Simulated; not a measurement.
# PtRb2Cl6, CAM-B3LYP: a self-consistent calculation at fixed positions

Program: an electronic-structure code (development build), plane waves with its own PAW datasets. The cell is strained, with displaced atoms. It was generated, and needn't be a real material.

## Input

Lengths are in Å, energies in eV and positions fractional. Keys for the starting density, mixing and convergence are left out.

```yaml
crystal:
  lattice:
    - [0.019973, 5.119549, 5.103662]
    - [5.150532, 0.007939, 5.115695]
    - [5.143532, 5.124582, 0.01494]
  atoms:
    - { symbol: Pt, position: [0.005278, 0.001965, 0.988233] }
    - { symbol: Rb, position: [0.261841, 0.251997, 0.259448] }
    - { symbol: Rb, position: [0.749039, 0.751126, 0.75358] }
    - { symbol: Cl, position: [0.768059, 0.239105, 0.223282] }
    - { symbol: Cl, position: [0.238974, 0.766435, 0.227803] }
    - { symbol: Cl, position: [0.237035, 0.744045, 0.776282] }
    - { symbol: Cl, position: [0.761334, 0.245402, 0.768496] }
    - { symbol: Cl, position: [0.232249, 0.246318, 0.777492] }
    - { symbol: Cl, position: [0.77602, 0.754657, 0.240627] }
kpoints:
  mp_grid: { grid: [2, 2, 2], shift: [0, 0, 0] }
magnetization:
  spin_polarized: false
scf:
  occupations: { method: fermi_dirac }
hamiltonian:
  pseudopotentials: { kind: paw }
  xc: cam_b3lyp
basis:
  ecutwfc: 420
```

## Result

The hybrid ran on the mesh above. Its free energy and density were then corrected to a 3×3×3 mesh, by adding the change that a BLYP run showed between the two meshes.

- Free energy: -25639.9367 eV per cell, -2848.8819 eV per atom (its zero depends on the PAW datasets)
- Valence electrons: 78
- k-points at the start of the run: 8
- Spin: not polarised

Electrons near each atom are the smooth valence density's integral over a sphere (radii in Å: Pt 1.40, Rb 1.40, Cl 1.28). The spheres may overlap, only waves up to 11 Å⁻¹ are summed, and the values aren't ionic charges.

| Atom | Electrons |
|---|---|
| Pt 1 | 16.80 |
| Rb 2 | 7.42 |
| Rb 3 | 7.42 |
| Cl 4 | 6.18 |
| Cl 5 | 6.19 |
| Cl 6 | 6.19 |
| Cl 7 | 6.21 |
| Cl 8 | 6.19 |
| Cl 9 | 6.18 |

Long-wave Fourier components of the smooth valence density, as its integral over the cell times exp(-iG·r), in electrons:

| h k l | d, Å | Re | Im |
|---|---|---|---|
| 1 1 1 | 5.927 | 19.4 | 0.30 |
| 0 1 0 | 5.915 | 16.6 | -0.19 |
| 0 0 1 | 5.904 | 19.9 | 1.06 |
| 1 0 0 | 5.897 | 18.4 | -0.55 |
| 0 1 1 | 5.137 | 12.8 | 0.03 |
| 1 0 1 | 5.118 | 12.8 | 0.39 |
| 1 1 0 | 5.102 | 12.7 | 0.21 |
| 1 1 2 | 3.630 | 14.0 | -1.45 |
| 1 2 1 | 3.630 | 13.7 | -1.33 |
| 1 -1 0 | 3.621 | 13.7 | -0.41 |
| 2 1 1 | 3.614 | 13.9 | 0.13 |
| 0 1 -1 | 3.612 | 13.7 | -0.36 |
| 1 0 -1 | 3.611 | 14.1 | -1.48 |
| 1 2 2 | 3.102 | 9.40 | 0.84 |

This state isn't known to be the ground state.
